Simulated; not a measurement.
# Be2As4In2K4, PBE with spin-orbit coupling: a self-consistent calculation at fixed positions

Program: an electronic-structure code (development build), plane waves with its own PAW datasets. The cell is a known structure type with other elements put in, then strained and with its atoms displaced. It was generated, and needn't be a real material.

## Input

Lengths are in Å, energies in eV and positions fractional. Keys for the starting density, mixing and convergence are left out.

```yaml
crystal:
  lattice:
    - [0.092306, 0.022557, 6.915958]
    - [6.669947, 0.066106, 0.092143]
    - [3.363451, 7.648894, -3.386487]
  atoms:
    - { symbol: Be, position: [0.240679, 0.008883, 0.97937] }
    - { symbol: Be, position: [0.745078, 0.990706, 0.98985] }
    - { symbol: As, position: [0.608913, 0.602314, 0.209973] }
    - { symbol: As, position: [0.414466, 0.382529, 0.797067] }
    - { symbol: As, position: [0.916159, 0.814934, 0.776473] }
    - { symbol: As, position: [0.111652, 0.190314, 0.201017] }
    - { symbol: In, position: [0.752761, 0.501093, 0.018487] }
    - { symbol: In, position: [0.247975, 0.497044, 0.995544] }
    - { symbol: K, position: [0.815661, 0.409261, 0.675747] }
    - { symbol: K, position: [0.184722, 0.57256, 0.349921] }
    - { symbol: K, position: [0.682024, 0.049906, 0.356775] }
    - { symbol: K, position: [0.326447, 0.952181, 0.641305] }
kpoints:
  mp_grid: { grid: [3, 3, 3], shift: [0.0, 0.0, 0.0] }
magnetization:
  noncollinear: true
  spin_orbit: true
scf:
  occupations: { method: fermi_dirac }
hamiltonian:
  pseudopotentials: { kind: paw_fr }
  xc: pbe
basis:
  ecutwfc: 420
```

## Result

- Free energy: -36961.0223 eV per cell, -3080.0852 eV per atom (its zero depends on the PAW datasets)
- Energy extrapolated to zero smearing: -36960.9590 eV per cell
- Valence electrons: 126
- k-points at the start of the run: 14
- Spin: spinor wavefunctions, with every site's spin moment under 0.01 μB

Electrons near each atom are the smooth valence density's integral over a sphere (radii in Å: Be 1.31, As 1.40, In 1.40, K 1.40). The spheres may overlap, only waves up to 11 Å⁻¹ are summed, and the values aren't ionic charges.

| Atom | Electrons |
|---|---|
| Be 1 | 1.13 |
| Be 2 | 1.14 |
| As 3 | 13.95 |
| As 4 | 13.91 |
| As 5 | 13.93 |
| As 6 | 13.96 |
| In 7 | 11.51 |
| In 8 | 11.52 |
| K 9 | 7.86 |
| K 10 | 7.84 |
| K 11 | 7.84 |
| K 12 | 7.84 |

Long-wave Fourier components of the smooth valence density, as its integral over the cell times exp(-iG·r), in electrons:

| h k l | d, Å | Re | Im |
|---|---|---|---|
| 0 0 1 | 7.626 | 22.7 | 0.21 |
| 1 0 0 | 6.312 | -0.24 | -0.12 |
| 1 0 -1 | 6.282 | 0.09 | -1.30 |
| 0 1 1 | 6.153 | -29.6 | -0.09 |
| 0 1 0 | 6.066 | -28.6 | -2.14 |
| 1 1 0 | 4.865 | -0.08 | 0.55 |
| 1 -1 -1 | 4.736 | -4.87 | 0.74 |
| 1 1 1 | 4.137 | -25.5 | 1.34 |
| 1 0 1 | 4.108 | 0.58 | 0.12 |
| 1 0 -2 | 4.084 | -3.87 | -0.40 |
| 0 1 2 | 4.081 | -10.4 | -0.25 |
| 1 1 -1 | 4.067 | 25.9 | -4.99 |
| 1 -1 -2 | 4.041 | -19.9 | 7.67 |
| 1 -1 0 | 4.006 | 25.1 | -3.53 |

This state isn't known to be the ground state.
